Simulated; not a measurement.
# Hg2Se2, PBE: a self-consistent calculation at fixed positions

Program: an electronic-structure code (development build), plane waves with its own PAW datasets. The cell is a crystal's, with a point defect. It was generated, and needn't be a real material.

## Input

Lengths are in Å, energies in eV and positions fractional. Keys for the starting density, mixing and convergence are left out.

```yaml
crystal:
  lattice:
    - [-3.083715, -0.025286, 3.093359]
    - [3.012712, 0.012059, 3.022356]
    - [0.037345, 6.112383, -0.013227]
  atoms:
    - { symbol: Hg, position: [0.999299, 0.019501, 0.995632] }
    - { symbol: Se, position: [0.543252, 0.466031, 0.481791] }
    - { symbol: Hg, position: [0.978879, 0.48602, 0.249318] }
    - { symbol: Se, position: [0.486943, 0.002593, 0.759937] }
kpoints:
  mp_grid: { grid: [4, 4, 3], shift: [0.0, 0.0, 0.5] }
magnetization:
  spin_polarized: false
scf:
  occupations: { method: fermi_dirac }
  lower_state_search: "off"
hamiltonian:
  pseudopotentials: { kind: paw }
  xc: pbe
basis:
  ecutwfc: 420
```

## Result

- Free energy: -38563.7044 eV per cell, -9640.9261 eV per atom (its zero depends on the PAW datasets)
- Energy extrapolated to zero smearing: -38563.6770 eV per cell
- Valence electrons: 72
- k-points at the start of the run: 26
- Spin: not polarised

Electrons near each atom are the smooth valence density's integral over a sphere (radii in Å: Hg 1.40, Se 1.40). The spheres may overlap, only waves up to 11 Å⁻¹ are summed, and the values aren't ionic charges.

| Atom | Electrons |
|---|---|
| Hg 1 | 18.73 |
| Se 2 | 14.98 |
| Hg 3 | 18.77 |
| Se 4 | 14.91 |

Long-wave Fourier components of the smooth valence density, as its integral over the cell times exp(-iG·r), in electrons:

| h k l | d, Å | Re | Im |
|---|---|---|---|
| 0 0 1 | 6.112 | 4.34 | -4.46 |
| 1 0 0 | 4.368 | 5.75 | 4.58 |
| 0 1 0 | 4.267 | 0.24 | -6.24 |
| 1 0 -1 | 3.573 | 21.7 | 21.0 |
| 1 0 1 | 3.534 | 27.9 | -27.2 |
| 0 1 1 | 3.508 | 24.8 | 28.2 |
| 0 1 -1 | 3.490 | 27.3 | -26.6 |
| 1 1 0 | 3.057 | 0.23 | -5.62 |
| 0 0 2 | 3.056 | -0.20 | 4.30 |
| 1 -1 0 | 3.047 | -1.30 | -5.18 |
| 1 -1 -1 | 2.741 | 1.90 | 5.42 |
| 1 1 -1 | 2.739 | 2.46 | -0.98 |
| 1 1 1 | 2.730 | -1.23 | -0.57 |
| 1 -1 1 | 2.714 | 1.62 | 6.68 |

This state isn't known to be the ground state.
